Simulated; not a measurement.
# PdSr2O3, r2SCAN: a self-consistent calculation at fixed positions

Program: an electronic-structure code (development build), plane waves with its own PAW datasets. The cell is strained, with displaced atoms. It was generated, and needn't be a real material.

## Input

Lengths are in Å, energies in eV and positions fractional. Keys for the starting density, mixing and convergence are left out.

```yaml
crystal:
  lattice:
    - [-0.170278, 3.949703, -0.008419]
    - [3.665643, -0.151122, -0.066721]
    - [1.868897, 1.912865, -6.578523]
  atoms:
    - { symbol: Pd, position: [0.423018, 0.986415, 0.008104] }
    - { symbol: Sr, position: [0.137789, 0.649749, 0.689326] }
    - { symbol: Sr, position: [0.864394, 0.370667, 0.31324] }
    - { symbol: O, position: [0.34918, 0.846098, 0.319386] }
    - { symbol: O, position: [0.651517, 0.117773, 0.684136] }
    - { symbol: O, position: [0.993082, 0.944487, 0.012409] }
kpoints:
  mp_grid: { grid: [5, 5, 3], shift: [0.5, 0.0, 0.0] }
magnetization:
  spin_polarized: false
scf:
  occupations: { method: fermi_dirac, width: 0.0121 }
  lower_state_search: "off"
hamiltonian:
  pseudopotentials: { kind: paw }
  xc: r2scan
basis:
  ecutwfc: 500
```

## Result

- Free energy: -15805.6536 eV per cell, -2634.2756 eV per atom (its zero depends on the PAW datasets)
- Energy extrapolated to zero smearing: -15805.6536 eV per cell
- Valence electrons: 56
- k-points at the start of the run: 38
- Spin: not polarised

Electrons near each atom are the smooth valence density's integral over a sphere (radii in Å: Pd 1.40, Sr 1.40, O 0.95). The spheres may overlap, only waves up to 11 Å⁻¹ are summed, and the values aren't ionic charges.

| Atom | Electrons |
|---|---|
| Pd 1 | 18.04 |
| Sr 2 | 8.09 |
| Sr 3 | 8.13 |
| O 4 | 5.66 |
| O 5 | 5.65 |
| O 6 | 5.89 |

Long-wave Fourier components of the smooth valence density, as the integral over the cell of the density times exp(-iG·r), in electrons:

| h k l | d, Å | Re | Im |
|---|---|---|---|
| 0 0 1 | 6.538 | 11.0 | -1.17 |
| 1 0 1 | 3.779 | -6.95 | -5.83 |
| 1 0 0 | 3.765 | -5.11 | -6.02 |
| 0 1 1 | 3.553 | 16.6 | 2.60 |
| 0 1 0 | 3.486 | 16.8 | 3.96 |
| 0 0 2 | 3.269 | 3.31 | -1.74 |
| 1 0 2 | 2.932 | -6.24 | -4.78 |
| 1 0 -1 | 2.913 | -5.07 | -5.18 |
| 0 1 2 | 2.853 | 15.2 | -0.85 |
| 1 -1 0 | 2.799 | -23.1 | -5.03 |
| 0 1 -1 | 2.750 | 14.2 | 1.75 |
| 1 -1 -1 | 2.596 | 1.75 | -5.59 |
| 1 1 1 | 2.573 | -20.2 | -3.93 |
| 1 -1 1 | 2.551 | -0.03 | -5.09 |

This state isn't known to be the ground state.
